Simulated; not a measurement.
# SeSn2As2, PBE: a self-consistent calculation at fixed positions

Program: an electronic-structure code (development build), plane waves with its own PAW datasets. The cell is a known structure type with other elements put in, at an estimated volume. It was generated, and needn't be a real material.

## Input

Lengths are in Å, energies in eV and positions fractional. Keys for the starting density, mixing and convergence are left out.

```yaml
crystal:
  lattice:
    - [4.103123, 0.0, 0.0]
    - [-2.051562, 3.553411, 0.0]
    - [-2.051562, 1.184467, 9.416555]
  atoms:
    - { symbol: Se, position: [0.0, 0.0, 0.0] }
    - { symbol: Sn, position: [0.2103, 0.7897, 0.6309] }
    - { symbol: Sn, position: [0.7897, 0.2103, 0.3691] }
    - { symbol: As, position: [0.4074, 0.5926, 0.2222] }
    - { symbol: As, position: [0.5926, 0.4074, 0.7778] }
kpoints:
  mp_grid: { grid: [5, 5, 2], shift: [0.0, 0.0, 0.0] }
magnetization:
  spin_polarized: false
scf:
  occupations: { method: gaussian, width: 0.0851 }
  lower_state_search: "off"
hamiltonian:
  pseudopotentials: { kind: paw }
  xc: pbe
basis:
  ecutwfc: 420
```

## Result

- Free energy: -27228.6618 eV per cell, -5445.7324 eV per atom (its zero depends on the PAW datasets)
- Energy extrapolated to zero smearing: -27228.6458 eV per cell
- Valence electrons: 74
- k-points at the start of the run: 18
- Spin: not polarised

Electrons near each atom are the smooth valence density's integral over a sphere (radii in Å: Se 1.40, Sn 1.40, As 1.40). The spheres may overlap, only waves up to 11 Å⁻¹ are summed, and the values aren't ionic charges.

| Atom | Electrons |
|---|---|
| Se 1 | 14.63 |
| Sn 2 | 12.16 |
| Sn 3 | 12.16 |
| As 4 | 13.85 |
| As 5 | 13.85 |

Long-wave Fourier components of the smooth valence density, as its integral over the cell times exp(-iG·r), in electrons:

| h k l | d, Å | Re | Im |
|---|---|---|---|
| 0 0 1 | 9.417 | 2.51 | 0.00 |
| 0 0 2 | 4.708 | -11.5 | 0.00 |
| 1 0 0 | 3.526 | -1.99 | 0.00 |
| 0 1 0 | 3.526 | -1.99 | 0.00 |
| 1 -1 -1 | 3.526 | -1.99 | 0.00 |
| 1 0 -1 | 3.446 | 4.48 | 0.00 |
| 1 -1 0 | 3.446 | 4.50 | 0.00 |
| 0 1 1 | 3.446 | 4.48 | 0.00 |
| 1 0 1 | 3.174 | 6.21 | 0.00 |
| 1 -1 -2 | 3.174 | 6.21 | 0.00 |
| 0 1 -1 | 3.174 | 6.21 | 0.00 |
| 0 0 3 | 3.139 | 14.1 | 0.00 |
| 1 0 -2 | 3.008 | 45.7 | 0.00 |
| 1 -1 1 | 3.008 | 45.7 | 0.00 |

This state isn't known to be the ground state.
